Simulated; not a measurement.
# Hf4CuSi4, PBE: a self-consistent calculation at fixed positions

Program: an electronic-structure code (development build), plane waves with its own PAW datasets. The cell is strained, with displaced atoms. It was generated, and needn't be a real material.

## Input

Lengths are in Å, energies in eV and positions fractional. Keys for the starting density, mixing and convergence are left out.

```yaml
crystal:
  lattice:
    - [-0.005833, 3.768818, -0.011325]
    - [4.88755, -1.89195, 0.018841]
    - [-1.939902, 1.911936, -8.223935]
  atoms:
    - { symbol: Hf, position: [0.095545, 0.849002, 0.626892] }
    - { symbol: Hf, position: [0.91572, 0.170663, 0.378824] }
    - { symbol: Hf, position: [0.812114, 0.359369, 0.828075] }
    - { symbol: Hf, position: [0.247976, 0.671835, 0.159211] }
    - { symbol: Cu, position: [0.038028, 0.975064, 0.985109] }
    - { symbol: Si, position: [0.369462, 0.370303, 0.623273] }
    - { symbol: Si, position: [0.574817, 0.60299, 0.383515] }
    - { symbol: Si, position: [0.476218, 0.760674, 0.854408] }
    - { symbol: Si, position: [0.520667, 0.240526, 0.153481] }
kpoints:
  mp_grid: { grid: [5, 4, 3], shift: [0.0, 0.5, 0.0] }
magnetization:
  spin_polarized: false
scf:
  occupations: { method: cold, width: 0.0367 }
  lower_state_search: "off"
hamiltonian:
  pseudopotentials: { kind: paw }
  xc: pbe
basis:
  ecutwfc: 420
```

## Result

- Free energy: -72059.4238 eV per cell, -8006.6026 eV per atom (its zero depends on the PAW datasets)
- Energy extrapolated to zero smearing: -72059.4232 eV per cell
- Valence electrons: 139
- k-points at the start of the run: 30
- Spin: not polarised

Electrons near each atom are the smooth valence density's integral over a sphere (radii in Å: Hf 1.40, Cu 1.40, Si 1.40). The spheres may overlap, only waves up to 11 Å⁻¹ are summed, and the values aren't ionic charges.

| Atom | Electrons |
|---|---|
| Hf 1 | 24.05 |
| Hf 2 | 24.05 |
| Hf 3 | 24.17 |
| Hf 4 | 24.02 |
| Cu 5 | 18.92 |
| Si 6 | 3.91 |
| Si 7 | 3.77 |
| Si 8 | 3.91 |
| Si 9 | 3.74 |

Long-wave Fourier components of the smooth valence density, as its integral over the cell times exp(-iG·r), in electrons:

| h k l | d, Å | Re | Im |
|---|---|---|---|
| 0 0 1 | 8.213 | 7.18 | 3.34 |
| 0 1 0 | 4.751 | 12.4 | 3.25 |
| 0 1 -1 | 4.601 | -12.1 | 6.72 |
| 0 0 2 | 4.106 | -4.60 | 1.47 |
| 0 1 1 | 3.753 | -4.98 | 6.33 |
| 0 1 -2 | 3.540 | -28.8 | 3.92 |
| 1 -1 1 | 3.494 | 31.3 | -4.26 |
| 1 0 0 | 3.482 | 49.1 | -6.75 |
| 1 0 1 | 3.370 | -19.2 | 2.87 |
| 1 -1 0 | 3.366 | -18.1 | -2.49 |
| 1 -1 2 | 3.082 | 4.53 | -2.99 |
| 1 0 -1 | 3.063 | 10.7 | -11.8 |
| 1 0 2 | 2.848 | -35.5 | 3.74 |
| 1 -1 -1 | 2.837 | -37.3 | -4.39 |

This state isn't known to be the ground state.
